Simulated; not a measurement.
# Sc4As2, PBE: a self-consistent calculation at fixed positions

Program: an electronic-structure code (development build), plane waves with its own PAW datasets. The cell is a known structure type with other elements put in, then strained and with its atoms displaced. It was generated, and needn't be a real material.

## Input

Lengths are in Å, energies in eV and positions fractional. Keys for the starting density, mixing and convergence are left out.

```yaml
crystal:
  lattice:
    - [4.054011, 0.014515, -0.104219]
    - [0.014515, 4.055619, 0.043757]
    - [-0.193391, 0.081196, 7.485147]
  atoms:
    - { symbol: Sc, position: [0.699241, 0.261708, 0.052564] }
    - { symbol: Sc, position: [0.208725, 0.776461, 0.002058] }
    - { symbol: Sc, position: [0.266031, 0.244415, 0.290086] }
    - { symbol: Sc, position: [0.782538, 0.718198, 0.681147] }
    - { symbol: As, position: [0.220141, 0.278534, 0.697335] }
    - { symbol: As, position: [0.733838, 0.674681, 0.318164] }
kpoints:
  mp_grid: { grid: [5, 5, 3], shift: [0.5, 0.5, 0.0] }
magnetization:
  spin_polarized: false
scf:
  occupations: { method: fermi_dirac }
  lower_state_search: "off"
hamiltonian:
  pseudopotentials: { kind: paw }
  xc: pbe
basis:
  ecutwfc: 420
```

## Result

- Free energy: -18258.7051 eV per cell, -3043.1175 eV per atom (its zero depends on the PAW datasets)
- Energy extrapolated to zero smearing: -18258.6200 eV per cell
- Valence electrons: 74
- k-points at the start of the run: 38
- Spin: not polarised

Electrons near each atom are the smooth valence density's integral over a sphere (radii in Å: Sc 1.40, As 1.40). The spheres may overlap, only waves up to 11 Å⁻¹ are summed, and the values aren't ionic charges.

| Atom | Electrons |
|---|---|
| Sc 1 | 9.87 |
| Sc 2 | 9.74 |
| Sc 3 | 9.77 |
| Sc 4 | 9.58 |
| As 5 | 14.14 |
| As 6 | 14.25 |

Long-wave Fourier components of the smooth valence density, as its integral over the cell times exp(-iG·r), in electrons:

| h k l | d, Å | Re | Im |
|---|---|---|---|
| 0 0 1 | 7.476 | 2.38 | -3.45 |
| 0 1 0 | 4.055 | -8.19 | -1.43 |
| 1 0 0 | 4.050 | 1.38 | -0.16 |
| 0 0 2 | 3.738 | -14.4 | -5.36 |
| 1 0 -1 | 3.641 | -10.2 | -8.63 |
| 0 1 1 | 3.598 | 7.74 | -0.07 |
| 0 1 -1 | 3.532 | 0.26 | -2.80 |
| 1 0 1 | 3.486 | 8.23 | 3.03 |
| 1 1 0 | 2.877 | -18.3 | -2.96 |
| 1 -1 0 | 2.854 | 18.7 | -8.05 |
| 1 0 -2 | 2.820 | 1.61 | 3.30 |
| 0 1 2 | 2.779 | -3.21 | 3.49 |
| 0 1 -2 | 2.719 | 13.9 | 5.38 |
| 1 -1 -1 | 2.714 | -14.6 | -4.33 |

This state isn't known to be the ground state.
